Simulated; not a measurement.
# ZrF6N, PBE0: a self-consistent calculation at fixed positions

Program: an electronic-structure code (development build), plane waves with its own PAW datasets. The cell is a crystal's, with a point defect. It was generated, and needn't be a real material.

## Input

Lengths are in Å, energies in eV and positions fractional. Keys for the starting density, mixing and convergence are left out.

```yaml
crystal:
  lattice:
    - [2.344077, 4.193964, 0.069502]
    - [-2.336168, 4.189398, 0.041333]
    - [0.026384, 0.059934, 4.482544]
  atoms:
    - { symbol: Zr, position: [0.976493, 0.016319, 0.990234] }
    - { symbol: F, position: [0.661168, 0.338253, 0.297657] }
    - { symbol: F, position: [0.024131, 0.652745, 0.252581] }
    - { symbol: F, position: [0.347825, 0.984647, 0.237785] }
    - { symbol: F, position: [0.009834, 0.32635, 0.752948] }
    - { symbol: F, position: [0.340903, 0.653093, 0.726476] }
    - { symbol: F, position: [0.685033, 0.958051, 0.750629] }
    - { symbol: "N", position: [0.6747, 0.656048, 0.482857] }
kpoints:
  mp_grid: { grid: [3, 3, 2], shift: [0, 0, 0] }
magnetization:
  spin_polarized: false
scf:
  occupations: { method: fermi_dirac, width: 0.1403 }
hamiltonian:
  pseudopotentials: { kind: paw }
  xc: pbe0
basis:
  ecutwfc: 420
```

## Result

The hybrid ran on the mesh above. Its free energy and density were then corrected to a 5×5×4 mesh, by adding the change that a PBE run showed between the two meshes.

- Free energy: -9413.9945 eV per cell, -1176.7493 eV per atom (its zero depends on the PAW datasets)
- Valence electrons: 59
- k-points at the start of the run: 10
- Spin: not polarised

Electrons near each atom are the smooth valence density's integral over a sphere (radii in Å: Zr 1.40, F 0.96, N 1.02). The spheres may overlap, only waves up to 11 Å⁻¹ are summed, and the values aren't ionic charges.

| Atom | Electrons |
|---|---|
| Zr 1 | 10.65 |
| F 2 | 6.72 |
| F 3 | 6.73 |
| F 4 | 6.72 |
| F 5 | 6.79 |
| F 6 | 6.70 |
| F 7 | 6.77 |
| N 8 | 4.00 |

Long-wave Fourier components of the smooth valence density, as its integral over the cell times exp(-iG·r), in electrons:

| h k l | d, Å | Re | Im |
|---|---|---|---|
| 0 0 1 | 4.481 | 2.01 | 0.36 |
| 1 1 0 | 4.191 | 5.30 | -2.91 |
| 1 0 0 | 4.089 | 5.54 | 3.55 |
| 0 1 0 | 4.083 | 4.50 | 3.81 |
| 1 1 1 | 3.102 | 4.82 | 1.88 |
| 1 0 1 | 3.056 | 7.36 | -1.31 |
| 0 1 1 | 3.022 | 9.09 | -1.78 |
| 1 1 -1 | 3.021 | 4.45 | 2.60 |
| 0 1 -1 | 3.014 | 9.20 | -2.94 |
| 1 0 -1 | 2.986 | 8.87 | -4.10 |
| 2 1 0 | 2.401 | -6.60 | 1.38 |
| 1 2 0 | 2.397 | -9.14 | -1.92 |
| 1 -1 0 | 2.340 | -6.25 | 2.91 |
| 0 0 2 | 2.241 | -19.8 | 1.81 |

This state isn't known to be the ground state.
